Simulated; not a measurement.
# F6NaRb2Rh, PBE: a self-consistent calculation at fixed positions

Program: an electronic-structure code (development build), plane waves with its own PAW datasets. The cell is a known structure type with other elements put in, then strained and with its atoms displaced. It was generated, and needn't be a real material.

## Input

Lengths are in Å, energies in eV and positions fractional. Keys for the starting density, mixing and convergence are left out.

```yaml
crystal:
  lattice:
    - [-0.128858, 4.438031, 4.467187]
    - [4.396665, -0.07571, 4.414039]
    - [4.378364, 4.366582, -0.057409]
  atoms:
    - { symbol: F, position: [0.768509, 0.234301, 0.222595] }
    - { symbol: F, position: [0.228603, 0.776222, 0.225086] }
    - { symbol: F, position: [0.244227, 0.754634, 0.767334] }
    - { symbol: F, position: [0.76195, 0.247177, 0.762959] }
    - { symbol: F, position: [0.23669, 0.231519, 0.778914] }
    - { symbol: F, position: [0.772274, 0.761484, 0.235808] }
    - { symbol: Na, position: [0.494766, 0.508432, 0.498406] }
    - { symbol: Rb, position: [0.266779, 0.238627, 0.238805] }
    - { symbol: Rb, position: [0.732639, 0.761854, 0.757218] }
    - { symbol: Rh, position: [0.005406, 0.97965, 0.005904] }
kpoints:
  mp_grid: { grid: [4, 4, 4], shift: [0.0, 0.5, 0.0] }
magnetization:
  spin_polarized: false
scf:
  occupations: { method: fermi_dirac, width: 0.0102 }
  lower_state_search: "off"
hamiltonian:
  pseudopotentials: { kind: paw }
  xc: pbe
basis:
  ecutwfc: 420
```

## Result

- Free energy: -19280.8871 eV per cell, -1928.0887 eV per atom (its zero depends on the PAW datasets)
- Energy extrapolated to zero smearing: -19280.8871 eV per cell
- Valence electrons: 86
- k-points at the start of the run: 32
- Spin: not polarised

Electrons near each atom are the smooth valence density's integral over a sphere (radii in Å: F 0.96, Na 1.40, Rb 1.40, Rh 1.40). The spheres may overlap, only waves up to 11 Å⁻¹ are summed, and the values aren't ionic charges.

| Atom | Electrons |
|---|---|
| F 1 | 6.65 |
| F 2 | 6.69 |
| F 3 | 6.67 |
| F 4 | 6.65 |
| F 5 | 6.65 |
| F 6 | 6.68 |
| Na 7 | 8.29 |
| Rb 8 | 7.44 |
| Rb 9 | 7.44 |
| Rh 10 | 16.14 |

Long-wave Fourier components of the smooth valence density, as its integral over the cell times exp(-iG·r), in electrons:

| h k l | d, Å | Re | Im |
|---|---|---|---|
| 1 0 0 | 5.240 | 8.71 | -0.75 |
| 0 1 0 | 5.158 | 10.4 | 2.07 |
| 0 0 1 | 5.129 | 12.1 | -0.48 |
| 1 1 1 | 5.042 | 10.2 | 0.86 |
| 1 1 0 | 4.468 | 21.6 | 0.54 |
| 0 1 1 | 4.449 | 21.7 | -0.85 |
| 1 0 1 | 4.438 | 21.7 | -2.69 |
| 1 -1 0 | 3.196 | 15.5 | -2.05 |
| 1 0 -1 | 3.193 | 16.0 | 0.61 |
| 0 1 -1 | 3.151 | 15.7 | 1.76 |
| 2 1 1 | 3.146 | 15.7 | 1.02 |
| 1 2 1 | 3.114 | 15.2 | 0.44 |
| 1 1 2 | 3.091 | 15.6 | -1.64 |
| 1 -1 -1 | 2.726 | 4.49 | -1.36 |

This state isn't known to be the ground state.
